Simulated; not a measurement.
# Mn2ClSi2, PBE: a self-consistent calculation at fixed positions

Program: an electronic-structure code (development build), plane waves with its own PAW datasets. The cell is a known structure type with other elements put in, then strained and with its atoms displaced. It was generated, and needn't be a real material.

## Input

Lengths are in Å, energies in eV and positions fractional. Keys for the starting density, mixing and convergence are left out.

```yaml
crystal:
  lattice:
    - [-0.032582, 3.867516, -0.030891]
    - [3.902656, -0.032582, 0.034839]
    - [1.888597, 1.958644, -5.305799]
  atoms:
    - { symbol: Mn, position: [0.788962, 0.280371, 0.481601] }
    - { symbol: Mn, position: [0.254069, 0.730001, 0.47923] }
    - { symbol: Cl, position: [0.985044, 0.981946, 0.019214] }
    - { symbol: Si, position: [0.362986, 0.349563, 0.273233] }
    - { symbol: Si, position: [0.628291, 0.627894, 0.758834] }
kpoints:
  mp_grid: { grid: [5, 5, 4], shift: [0.0, 0.5, 0.0] }
magnetization:
  spin_polarized: false
scf:
  occupations: { method: fermi_dirac }
  lower_state_search: "off"
hamiltonian:
  pseudopotentials: { kind: paw }
  xc: pbe
basis:
  ecutwfc: 420
```

## Result

- Free energy: -10145.7797 eV per cell, -2029.1559 eV per atom (its zero depends on the PAW datasets)
- Energy extrapolated to zero smearing: -10145.6300 eV per cell
- Valence electrons: 45
- k-points at the start of the run: 51
- Spin: not polarised

Electrons near each atom are the smooth valence density's integral over a sphere (radii in Å: Mn 1.40, Cl 1.28, Si 1.40). The spheres may overlap, only waves up to 11 Å⁻¹ are summed, and the values aren't ionic charges.

| Atom | Electrons |
|---|---|
| Mn 1 | 14.89 |
| Mn 2 | 14.88 |
| Cl 3 | 6.10 |
| Si 4 | 3.93 |
| Si 5 | 3.32 |

Long-wave Fourier components of the smooth valence density, as its integral over the cell times exp(-iG·r), in electrons:

| h k l | d, Å | Re | Im |
|---|---|---|---|
| 0 0 1 | 5.307 | -20.8 | -3.88 |
| 0 1 0 | 3.683 | -1.48 | 0.41 |
| 1 0 1 | 3.651 | -0.72 | 0.13 |
| 0 1 1 | 3.642 | 5.76 | 0.44 |
| 1 0 0 | 3.615 | 4.68 | -0.07 |
| 1 -1 0 | 2.770 | -14.9 | 1.91 |
| 1 1 1 | 2.724 | -14.2 | 1.11 |
| 0 0 2 | 2.653 | 20.2 | 4.26 |
| 0 1 -1 | 2.644 | 6.83 | 0.39 |
| 1 0 2 | 2.631 | 6.27 | -0.29 |
| 0 1 2 | 2.598 | 0.58 | -1.17 |
| 1 0 -1 | 2.590 | 1.87 | 1.23 |
| 1 -1 1 | 2.479 | 20.5 | 0.00 |
| 1 -1 -1 | 2.432 | 19.6 | -3.72 |

This state isn't known to be the ground state.
